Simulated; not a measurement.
# H6Sc2Eu2, PBE +U: a self-consistent calculation at fixed positions

Program: an electronic-structure code (development build), plane waves with its own PAW datasets. The cell is a known structure type with other elements put in, at an estimated volume. It was generated, and needn't be a real material.

## Input

Lengths are in Å, energies in eV and positions fractional. Keys for the starting density, mixing and convergence are left out.

```yaml
crystal:
  lattice:
    - [3.88979644, 3.88979644, 0.0]
    - [0.0, 3.88979644, 3.88979644]
    - [3.88979644, 0.0, 3.88979644]
  atoms:
    - { symbol: H, position: [0.25, 0.75, 0.25] }
    - { symbol: H, position: [0.75, 0.25, 0.75] }
    - { symbol: H, position: [0.25, 0.25, 0.75] }
    - { symbol: H, position: [0.75, 0.75, 0.25] }
    - { symbol: H, position: [0.25, 0.75, 0.75] }
    - { symbol: H, position: [0.75, 0.25, 0.25] }
    - { symbol: Sc, position: [0.0, 0.0, 0.0] }
    - { symbol: Sc, position: [0.5, 0.5, 0.5] }
    - { symbol: Eu, position: [0.25, 0.25, 0.25] }
    - { symbol: Eu, position: [0.75, 0.75, 0.75] }
kpoints:
  mp_grid: { grid: [4, 4, 4], shift: [0.0, 0.0, 0.0] }
magnetization:
  spin_polarized: true
scf:
  occupations: { method: fermi_dirac }
hamiltonian:
  pseudopotentials: { kind: paw }
  xc: pbe
  hubbard:
    projectors: all-electron-ortho-atomic
    sites: [{ species: Eu, l: f, u_eff: 3.76 }]
basis:
  ecutwfc: 420
```

## Result

- Free energy: -21903.0962 eV per cell, -2190.3096 eV per atom (its zero depends on the PAW datasets)
- Energy extrapolated to zero smearing: -21903.0073 eV per cell
- Valence electrons: 62
- k-points at the start of the run: 8
- Spin: collinear
- Total spin moment of the cell: about 16.0 μB

Electrons near each atom are the smooth valence density's integral over a sphere (radii in Å: H 0.66, Sc 1.40, Eu 1.40). The spheres may overlap, only waves up to 11 Å⁻¹ are summed, and the values aren't ionic charges. The spin moments are the program's own, from other spheres that don't overlap.

| Atom | Electrons | Spin moment, μB |
|---|---|---|
| H 1 | 0.69 | 0.00 |
| H 2 | 0.69 | 0.00 |
| H 3 | 0.69 | 0.00 |
| H 4 | 0.69 | 0.00 |
| H 5 | 0.69 | 0.00 |
| H 6 | 0.69 | 0.00 |
| Sc 7 | 9.87 | 0.23 |
| Sc 8 | 9.87 | 0.23 |
| Eu 9 | 14.91 | 6.88 |
| Eu 10 | 14.91 | 6.88 |

Long-wave Fourier components of the smooth valence density, as its integral over the cell times exp(-iG·r), in electrons:

| h k l | d, Å | Re | Im |
|---|---|---|---|
| 0 1 1 | 3.890 | -6.63 | 0.00 |
| 1 0 1 | 3.890 | -6.63 | 0.00 |
| 1 1 0 | 3.890 | -6.63 | 0.00 |
| 0 1 -1 | 2.751 | 28.4 | 0.00 |
| 1 0 -1 | 2.751 | 28.4 | 0.00 |
| 1 1 2 | 2.751 | 28.4 | 0.00 |
| 1 2 1 | 2.751 | 28.4 | 0.00 |
| 1 -1 0 | 2.751 | 28.4 | 0.00 |
| 2 1 1 | 2.751 | 28.4 | 0.00 |
| 0 0 2 | 2.246 | -8.14 | 0.00 |
| 0 2 0 | 2.246 | -8.14 | 0.00 |
| 2 0 0 | 2.246 | -8.14 | 0.00 |
| 2 2 2 | 2.246 | -8.14 | 0.00 |
| 0 2 2 | 1.945 | 22.3 | 0.00 |

This state isn't known to be the ground state.
